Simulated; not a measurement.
# ClLuO3Bi2, r2SCAN: a self-consistent calculation at fixed positions

Program: an electronic-structure code (development build), plane waves with its own PAW datasets. The cell is a crystal's, with a point defect. It was generated, and needn't be a real material.

## Input

Lengths are in Å, energies in eV and positions fractional. Keys for the starting density, mixing and convergence are left out.

```yaml
crystal:
  lattice:
    - [3.87936, -0.022766, -0.047426]
    - [-0.022766, 3.947115, -0.027739]
    - [-0.109857, -0.064253, 8.884504]
  atoms:
    - { symbol: Cl, position: [0.064046, 0.042384, 0.493896] }
    - { symbol: Lu, position: [0.995954, 0.017471, 0.007786] }
    - { symbol: O, position: [0.93223, 0.452923, 0.86086] }
    - { symbol: O, position: [0.539345, 0.027389, 0.145632] }
    - { symbol: O, position: [0.985355, 0.49582, 0.139231] }
    - { symbol: Bi, position: [0.483335, 0.432966, 0.678616] }
    - { symbol: Bi, position: [0.466736, 0.483506, 0.291655] }
kpoints:
  mp_grid: { grid: [5, 5, 2], shift: [0.5, 0.5, 0.0] }
magnetization:
  spin_polarized: false
scf:
  occupations: { method: fermi_dirac }
  lower_state_search: "off"
hamiltonian:
  pseudopotentials: { kind: paw }
  xc: r2scan
basis:
  ecutwfc: 500
```

## Result

- Free energy: -42358.9891 eV per cell, -6051.2842 eV per atom (its zero depends on the PAW datasets)
- Energy extrapolated to zero smearing: -42358.9602 eV per cell
- Valence electrons: 80
- k-points at the start of the run: 26
- Spin: not polarised

Electrons near each atom are the smooth valence density's integral over a sphere (radii in Å: Cl 1.28, Lu 1.40, O 0.95, Bi 1.40). The spheres may overlap, only waves up to 11 Å⁻¹ are summed, and the values aren't ionic charges.

| Atom | Electrons |
|---|---|
| Cl 1 | 6.24 |
| Lu 2 | 22.92 |
| O 3 | 5.61 |
| O 4 | 5.70 |
| O 5 | 5.69 |
| Bi 6 | 12.65 |
| Bi 7 | 12.60 |

Long-wave Fourier components of the smooth valence density, as its integral over the cell times exp(-iG·r), in electrons:

| h k l | d, Å | Re | Im |
|---|---|---|---|
| 0 0 1 | 8.882 | 18.7 | -6.84 |
| 0 0 2 | 4.441 | 6.21 | -9.91 |
| 0 1 0 | 3.947 | 0.10 | -11.0 |
| 1 0 0 | 3.878 | 9.15 | -0.50 |
| 0 1 -1 | 3.626 | 14.6 | 2.91 |
| 0 1 1 | 3.587 | 19.9 | -4.13 |
| 1 0 -1 | 3.587 | 25.7 | 2.75 |
| 1 0 1 | 3.522 | 23.0 | 8.04 |
| 0 1 -2 | 2.971 | 33.3 | 4.29 |
| 0 0 3 | 2.961 | 14.4 | -1.08 |
| 1 0 -2 | 2.958 | 31.1 | -4.37 |
| 0 1 2 | 2.929 | 29.6 | -3.63 |
| 1 0 2 | 2.886 | 30.4 | 4.93 |
| 1 -1 0 | 2.783 | 20.6 | -0.20 |

This state isn't known to be the ground state.
